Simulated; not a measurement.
# CSiH4, B3LYP: a self-consistent calculation at fixed positions

Program: an electronic-structure code (development build), plane waves with its own PAW datasets. The system is an isolated atom, molecule or cluster in a periodic box.

## Input

Lengths are in Å, energies in eV and positions fractional. Keys for the starting density, mixing and convergence are left out.

```yaml
crystal:
  lattice:
    - [11.603861, 0.0, 0.0]
    - [0.0, 11.901835, 0.0]
    - [0.0, 0.0, 11.476245]
  atoms:
    - { symbol: C, position: [0.426827126, 0.455566058, 0.537563762] }
    - { symbol: Si, position: [0.549525098, 0.514662867, 0.481098031] }
    - { symbol: H, position: [0.398475454, 0.383643358, 0.497465734] }
    - { symbol: H, position: [0.393494884, 0.504450571, 0.60212944] }
    - { symbol: H, position: [0.602820803, 0.448799464, 0.39787056] }
    - { symbol: H, position: [0.606505116, 0.616356642, 0.523519485] }
kpoints:
  mp_grid: { grid: [1, 1, 1], shift: [0, 0, 0] }
magnetization:
  spin_polarized: false
scf:
  occupations: { method: fermi_dirac }
hamiltonian:
  pseudopotentials: { kind: paw }
  xc: b3lyp
basis:
  ecutwfc: 420
```

## Result

- Free energy: -954.7527 eV per cell, -159.1255 eV per atom (its zero depends on the PAW datasets)
- Valence electrons: 12
- k-points at the start of the run: 1
- Spin: not polarised

Electrons near each atom are the smooth valence density's integral over a sphere (radii in Å: C 1.06, Si 1.40, H 0.66). The spheres may overlap, only waves up to 11 Å⁻¹ are summed, and the values aren't ionic charges.

| Atom | Electrons |
|---|---|
| C 1 | 4.40 |
| Si 2 | 4.18 |
| H 3 | 0.94 |
| H 4 | 0.96 |
| H 5 | 0.79 |
| H 6 | 0.73 |

Long-wave Fourier components of the smooth valence density, as its integral over the cell times exp(-iG·r), in electrons:

| h k l | d, Å | Re | Im |
|---|---|---|---|
| 0 1 0 | 11.902 | -10.7 | -1.07 |
| 1 0 0 | 11.604 | -10.0 | -0.66 |
| 0 0 1 | 11.476 | -10.9 | 0.63 |
| 1 1 0 | 8.309 | 7.91 | 1.59 |
| 1 -1 0 | 8.309 | 10.1 | -0.25 |
| 0 1 1 | 8.261 | 9.72 | 0.38 |
| 0 1 -1 | 8.261 | 9.67 | 1.52 |
| 1 0 1 | 8.160 | 10.2 | 0.12 |
| 1 0 -1 | 8.160 | 8.02 | 1.19 |
| 1 1 1 | 6.730 | -8.16 | -1.26 |
| 1 1 -1 | 6.730 | -6.00 | -1.70 |
| 1 -1 1 | 6.730 | -10.2 | 0.92 |
| 1 -1 -1 | 6.730 | -8.23 | -0.59 |
| 0 2 0 | 5.951 | 7.64 | 1.93 |

This state isn't known to be the ground state.
